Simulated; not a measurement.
# Co2O2, PBE +U: a self-consistent calculation at fixed positions

Program: an electronic-structure code (development build), plane waves with its own PAW datasets. The cell is a known structure type with other elements put in, at an estimated volume. It was generated, and needn't be a real material.

## Input

Lengths are in Å, energies in eV and positions fractional. Keys for the starting density, mixing and convergence are left out.

```yaml
crystal:
  lattice:
    - [2.15692407, 2.15692407, 0.0]
    - [-2.15692407, 2.15692407, 0.0]
    - [0.0, 0.0, 4.31384815]
  atoms:
    - { symbol: Co, position: [0.0, 0.0, 0.0], spin: 3.0 }
    - { symbol: Co, position: [0.5, 0.5, 0.5], spin: 3.0 }
    - { symbol: O, position: [0.0, 0.0, 0.5] }
    - { symbol: O, position: [0.5, 0.5, 0.0] }
kpoints:
  mp_grid: { grid: [6, 6, 4], shift: [0.5, 0.5, 0.0] }
magnetization:
  spin_polarized: true
scf:
  occupations: { method: fermi_dirac }
hamiltonian:
  pseudopotentials: { kind: paw }
  xc: pbe
  hubbard:
    projectors: all-electron-ortho-atomic
    sites: [{ species: Co, l: d, u_eff: 6.27 }]
basis:
  ecutwfc: 420
```

## Result

- Free energy: -11382.0615 eV per cell, -2845.5154 eV per atom (its zero depends on the PAW datasets)
- Energy extrapolated to zero smearing: -11382.0615 eV per cell
- Valence electrons: 46
- k-points at the start of the run: 72 (the crystal's symmetry wasn't imposed)
- Spin: collinear
- Total spin moment of the cell: about 6.0 μB

Electrons near each atom are the smooth valence density's integral over a sphere (radii in Å: Co 1.39, O 0.95). The spheres may overlap, only waves up to 11 Å⁻¹ are summed, and the values aren't ionic charges. The spin moments are the program's own, from other spheres that don't overlap.

| Atom | Electrons | Spin moment, μB |
|---|---|---|
| Co 1 | 16.33 | 2.67 |
| Co 2 | 16.33 | 2.67 |
| O 3 | 5.76 | 0.16 |
| O 4 | 5.76 | 0.16 |

Long-wave Fourier components of the smooth valence density, as its integral over the cell times exp(-iG·r), in electrons:

| h k l | d, Å | Re | Im |
|---|---|---|---|
| 0 1 1 | 2.491 | 14.6 | 0.00 |
| 0 1 -1 | 2.491 | 14.6 | 0.00 |
| 1 0 1 | 2.491 | 14.7 | 0.00 |
| 1 0 -1 | 2.491 | 14.6 | 0.00 |
| 0 0 2 | 2.157 | 27.0 | 0.00 |
| 1 1 0 | 2.157 | 27.0 | 0.00 |
| 1 -1 0 | 2.157 | 27.0 | 0.00 |
| 1 1 2 | 1.525 | 18.5 | 0.00 |
| 1 1 -2 | 1.525 | 18.1 | 0.00 |
| 1 -1 2 | 1.525 | 18.5 | 0.00 |
| 1 -1 -2 | 1.525 | 18.1 | 0.00 |
| 0 2 0 | 1.525 | 18.1 | 0.00 |
| 2 0 0 | 1.525 | 18.5 | 0.00 |
| 0 1 3 | 1.301 | 9.30 | 0.00 |

This state isn't known to be the ground state.
